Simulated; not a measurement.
# V2Rb2Br6H, PBE: a self-consistent calculation at fixed positions

Program: an electronic-structure code (development build), plane waves with its own PAW datasets. The cell is a crystal's, with a point defect. It was generated, and needn't be a real material.

## Input

Lengths are in Å, energies in eV and positions fractional. Keys for the starting density, mixing and convergence are left out.

```yaml
crystal:
  lattice:
    - [7.541732, 0.023171, -0.034699]
    - [-3.750799, 6.440996, 0.006564]
    - [-0.029416, -0.010557, 6.370566]
  atoms:
    - { symbol: V, position: [0.007195, 0.989458, 0.995954] }
    - { symbol: V, position: [0.966059, 0.986016, 0.506521] }
    - { symbol: Rb, position: [0.348625, 0.660051, 0.759264] }
    - { symbol: Rb, position: [0.67678, 0.337315, 0.252622] }
    - { symbol: Br, position: [0.197148, 0.340256, 0.235225] }
    - { symbol: Br, position: [0.83144, 0.164603, 0.751074] }
    - { symbol: Br, position: [0.65336, 0.842629, 0.251508] }
    - { symbol: Br, position: [0.839291, 0.640508, 0.746621] }
    - { symbol: Br, position: [0.149751, 0.835357, 0.264841] }
    - { symbol: Br, position: [0.324907, 0.172065, 0.733349] }
    - { symbol: H, position: [0.687404, 0.354164, 0.85091] }
kpoints:
  mp_grid: { grid: [3, 3, 3], shift: [0.0, 0.0, 0.0] }
magnetization:
  spin_polarized: false
scf:
  occupations: { method: fermi_dirac }
  lower_state_search: "off"
hamiltonian:
  pseudopotentials: { kind: paw }
  xc: pbe
basis:
  ecutwfc: 420
```

## Result

- Free energy: -29081.6966 eV per cell, -2643.7906 eV per atom (its zero depends on the PAW datasets)
- Energy extrapolated to zero smearing: -29081.4166 eV per cell
- Valence electrons: 87
- k-points at the start of the run: 14
- Spin: not polarised

Electrons near each atom are the smooth valence density's integral over a sphere (radii in Å: V 1.40, Rb 1.40, Br 1.40, H 0.66). The spheres may overlap, only waves up to 11 Å⁻¹ are summed, and the values aren't ionic charges.

| Atom | Electrons |
|---|---|
| V 1 | 11.79 |
| V 2 | 11.85 |
| Rb 3 | 7.43 |
| Rb 4 | 7.45 |
| Br 5 | 6.07 |
| Br 6 | 6.10 |
| Br 7 | 6.10 |
| Br 8 | 6.08 |
| Br 9 | 6.12 |
| Br 10 | 6.08 |
| H 11 | 0.57 |

Long-wave Fourier components of the smooth valence density, as the integral over the cell of the density times exp(-iG·r), in electrons:

| h k l | d, Å | Re | Im |
|---|---|---|---|
| 1 0 0 | 6.529 | 20.4 | 2.74 |
| 1 -1 0 | 6.494 | 21.7 | -0.72 |
| 0 1 0 | 6.452 | 19.8 | 0.19 |
| 0 0 1 | 6.370 | 0.14 | 1.48 |
| 1 0 -1 | 4.582 | -1.35 | -2.98 |
| 1 -1 -1 | 4.562 | 1.89 | -1.56 |
| 0 1 -1 | 4.541 | 0.04 | -0.17 |
| 1 0 1 | 4.538 | 1.23 | -1.57 |
| 1 -1 1 | 4.533 | -2.34 | -0.93 |
| 0 1 1 | 4.526 | -2.25 | -1.32 |
| 2 -1 0 | 3.771 | 21.4 | -4.88 |
| 1 1 0 | 3.747 | 21.9 | 2.86 |
| 1 -2 0 | 3.727 | 22.2 | 0.37 |
| 2 0 0 | 3.264 | 2.17 | 3.12 |

This state isn't known to be the ground state.
